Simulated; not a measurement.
# O3PbTi, PBE: a self-consistent calculation at fixed positions

Program: an electronic-structure code (development build), plane waves with its own PAW datasets. The cell matches entry 1521255 of the Crystallography Open Database, at 1.000 times its volume per atom.

## Input

Lengths are in Å, energies in eV and positions fractional. Keys for the starting density, mixing and convergence are left out.

```yaml
crystal:
  lattice:
    - [3.9039, 0.0, 0.0]
    - [0.0, 3.9039, 0.0]
    - [0.0, 0.0, 4.1348]
  atoms:
    - { symbol: O, position: [0.5, 0.0, 0.613] }
    - { symbol: O, position: [0.0, 0.5, 0.613] }
    - { symbol: O, position: [0.5, 0.5, 0.1339] }
    - { symbol: Pb, position: [0.0, 0.0, 0.0] }
    - { symbol: Ti, position: [0.5, 0.5, 0.5281] }
kpoints:
  mp_grid: { grid: [5, 5, 4], shift: [0.5, 0.5, 0.5] }
magnetization:
  spin_polarized: false
scf:
  occupations: { method: fermi_dirac }
  lower_state_search: "off"
hamiltonian:
  pseudopotentials: { kind: paw }
  xc: pbe
basis:
  ecutwfc: 420
```

## Result

- Free energy: -16112.1806 eV per cell, -3222.4361 eV per atom (its zero depends on the PAW datasets)
- Energy extrapolated to zero smearing: -16112.1806 eV per cell
- Valence electrons: 44
- k-points at the start of the run: 12
- Spin: not polarised

Electrons near each atom are the smooth valence density's integral over a sphere (radii in Å: O 0.95, Pb 1.40, Ti 1.40). The spheres may overlap, only waves up to 11 Å⁻¹ are summed, and the values aren't ionic charges.

| Atom | Electrons |
|---|---|
| O 1 | 5.71 |
| O 2 | 5.71 |
| O 3 | 5.81 |
| Pb 4 | 11.84 |
| Ti 5 | 12.54 |

Long-wave Fourier components of the smooth valence density, as its integral over the cell times exp(-iG·r), in electrons:

| h k l | d, Å | Re | Im |
|---|---|---|---|
| 0 0 1 | 4.135 | -3.52 | 4.42 |
| 0 1 0 | 3.904 | -4.35 | 0.00 |
| 1 0 0 | 3.904 | -4.35 | 0.00 |
| 0 1 1 | 2.839 | 10.9 | 2.01 |
| 0 1 -1 | 2.839 | 10.9 | -2.01 |
| 1 0 1 | 2.839 | 10.9 | 2.01 |
| 1 0 -1 | 2.839 | 10.9 | -2.01 |
| 1 1 0 | 2.760 | 9.28 | 0.00 |
| 1 -1 0 | 2.760 | 9.28 | 0.00 |
| 1 1 1 | 2.296 | 7.66 | -6.46 |
| 1 1 -1 | 2.296 | 7.66 | 6.46 |
| 1 -1 1 | 2.296 | 7.66 | -6.46 |
| 1 -1 -1 | 2.296 | 7.66 | 6.46 |
| 0 0 2 | 2.067 | 9.76 | -11.2 |

This state isn't known to be the ground state.
